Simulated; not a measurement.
# Ca2H2Br, r2SCAN50: a self-consistent calculation at fixed positions

Program: an electronic-structure code (development build), plane waves with its own PAW datasets. The cell is a crystal's, with a point defect. It was generated, and needn't be a real material.

## Input

Lengths are in Å, energies in eV and positions fractional. Keys for the starting density, mixing and convergence are left out.

```yaml
crystal:
  lattice:
    - [3.90048, 0.000916, 0.010433]
    - [0.000916, 3.902562, 0.011901]
    - [0.021393, 0.024404, 7.948207]
  atoms:
    - { symbol: Ca, position: [0.99612, 0.491683, 0.148254] }
    - { symbol: Ca, position: [0.488152, 0.029223, 0.86442] }
    - { symbol: H, position: [0.028441, 0.009183, 0.001145] }
    - { symbol: H, position: [0.481405, 0.525186, 0.996084] }
    - { symbol: Br, position: [0.493545, 0.963359, 0.331253] }
kpoints:
  mp_grid: { grid: [3, 3, 2], shift: [0, 0, 0] }
magnetization:
  spin_polarized: false
scf:
  occupations: { method: fermi_dirac }
hamiltonian:
  pseudopotentials: { kind: paw }
  xc: r2scan50
basis:
  ecutwfc: 500
```

## Result

The hybrid ran on the mesh above. Its free energy and density were then corrected to a 5×5×3 mesh, by adding the change that an r2SCAN run showed between the two meshes.

- Free energy: -6471.1161 eV per cell, -1294.2232 eV per atom (its zero depends on the PAW datasets)
- Valence electrons: 29
- k-points at the start of the run: 10
- Spin: not polarised

Electrons near each atom are the smooth valence density's integral over a sphere (radii in Å: Ca 1.40, H 0.66, Br 1.40). The spheres may overlap, only waves up to 11 Å⁻¹ are summed, and the values aren't ionic charges.

| Atom | Electrons |
|---|---|
| Ca 1 | 8.35 |
| Ca 2 | 8.36 |
| H 3 | 0.71 |
| H 4 | 0.70 |
| Br 5 | 6.13 |

Long-wave Fourier components of the smooth valence density, as its integral over the cell times exp(-iG·r), in electrons:

| h k l | d, Å | Re | Im |
|---|---|---|---|
| 0 0 1 | 7.948 | 10.0 | -5.82 |
| 0 0 2 | 3.974 | -3.15 | 3.80 |
| 0 1 0 | 3.902 | 3.99 | -0.48 |
| 1 0 0 | 3.900 | -4.13 | -0.79 |
| 0 1 1 | 3.511 | -0.06 | 5.04 |
| 1 0 1 | 3.509 | 1.72 | -6.77 |
| 0 1 -1 | 3.495 | -2.72 | -7.59 |
| 1 0 -1 | 3.494 | 1.05 | 5.91 |
| 0 1 2 | 2.793 | -0.23 | 12.1 |
| 1 0 2 | 2.791 | 1.05 | -12.6 |
| 1 0 -2 | 2.776 | -0.14 | 12.2 |
| 0 1 -2 | 2.776 | -0.64 | -12.2 |
| 1 1 0 | 2.759 | -11.0 | -0.69 |
| 1 -1 0 | 2.758 | -11.0 | -0.61 |

This state isn't known to be the ground state.
